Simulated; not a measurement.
# YInPd2, PBE: a self-consistent calculation at fixed positions

Program: an electronic-structure code (development build), plane waves with its own PAW datasets. The cell is a known structure type with other elements put in, at an estimated volume. It was generated, and needn't be a real material.

## Input

Lengths are in Å, energies in eV and positions fractional. Keys for the starting density, mixing and convergence are left out.

```yaml
crystal:
  lattice:
    - [0.0, 3.38442987, 3.38442987]
    - [3.38442987, 0.0, 3.38442987]
    - [3.38442987, 3.38442987, 0.0]
  atoms:
    - { symbol: "Y", position: [0.5, 0.5, 0.5] }
    - { symbol: In, position: [0.0, 0.0, 0.0] }
    - { symbol: Pd, position: [0.25, 0.25, 0.25], spin: 1, spin_axis: [1.0, 0.0, 0.0] }
    - { symbol: Pd, position: [0.75, 0.75, 0.75], spin: 1, spin_axis: [1.0, 0.0, 0.0] }
kpoints:
  mp_grid: { grid: [5, 5, 5], shift: [0.0, 0.0, 0.0] }
magnetization:
  noncollinear: true
  spin_orbit: false
  spin_spiral: { q: [0.367, 0.2, 0.303] }
scf:
  occupations: { method: methfessel_paxton, width: 0.0315 }
hamiltonian:
  pseudopotentials: { kind: paw }
  xc: pbe
basis:
  ecutwfc: 420
```

## Result

- Free energy: -23395.4883 eV per cell, -5848.8721 eV per atom (its zero depends on the PAW datasets)
- Energy extrapolated to zero smearing: -23395.4883 eV per cell
- Valence electrons: 60
- k-points at the start of the run: 63
- Spin: spinor wavefunctions, with every site's spin moment under 0.01 μB

Electrons near each atom are the smooth valence density's integral over a sphere (radii in Å: Y 1.40, In 1.40, Pd 1.40). The spheres may overlap, only waves up to 11 Å⁻¹ are summed, and the values aren't ionic charges.

| Atom | Electrons |
|---|---|
| Y 1 | 8.95 |
| In 2 | 11.54 |
| Pd 3 | 17.29 |
| Pd 4 | 17.29 |

Long-wave Fourier components of the smooth valence density, as its integral over the cell times exp(-iG·r), in electrons:

| h k l | d, Å | Re | Im |
|---|---|---|---|
| 0 1 0 | 3.908 | 2.40 | 0.00 |
| 1 0 0 | 3.908 | 2.41 | 0.00 |
| 0 0 1 | 3.908 | 2.41 | 0.00 |
| 1 1 1 | 3.908 | 2.40 | 0.00 |
| 0 1 1 | 3.384 | -11.2 | 0.00 |
| 1 0 1 | 3.384 | -11.2 | 0.00 |
| 1 1 0 | 3.384 | -11.2 | 0.00 |
| 1 -1 0 | 2.393 | 28.6 | 0.00 |
| 0 1 -1 | 2.393 | 28.6 | 0.00 |
| 1 0 -1 | 2.393 | 28.6 | 0.00 |
| 1 1 2 | 2.393 | 28.6 | 0.00 |
| 1 2 1 | 2.393 | 28.6 | 0.00 |
| 2 1 1 | 2.393 | 28.6 | 0.00 |
| 0 2 1 | 2.041 | 1.92 | 0.00 |

This state isn't known to be the ground state.
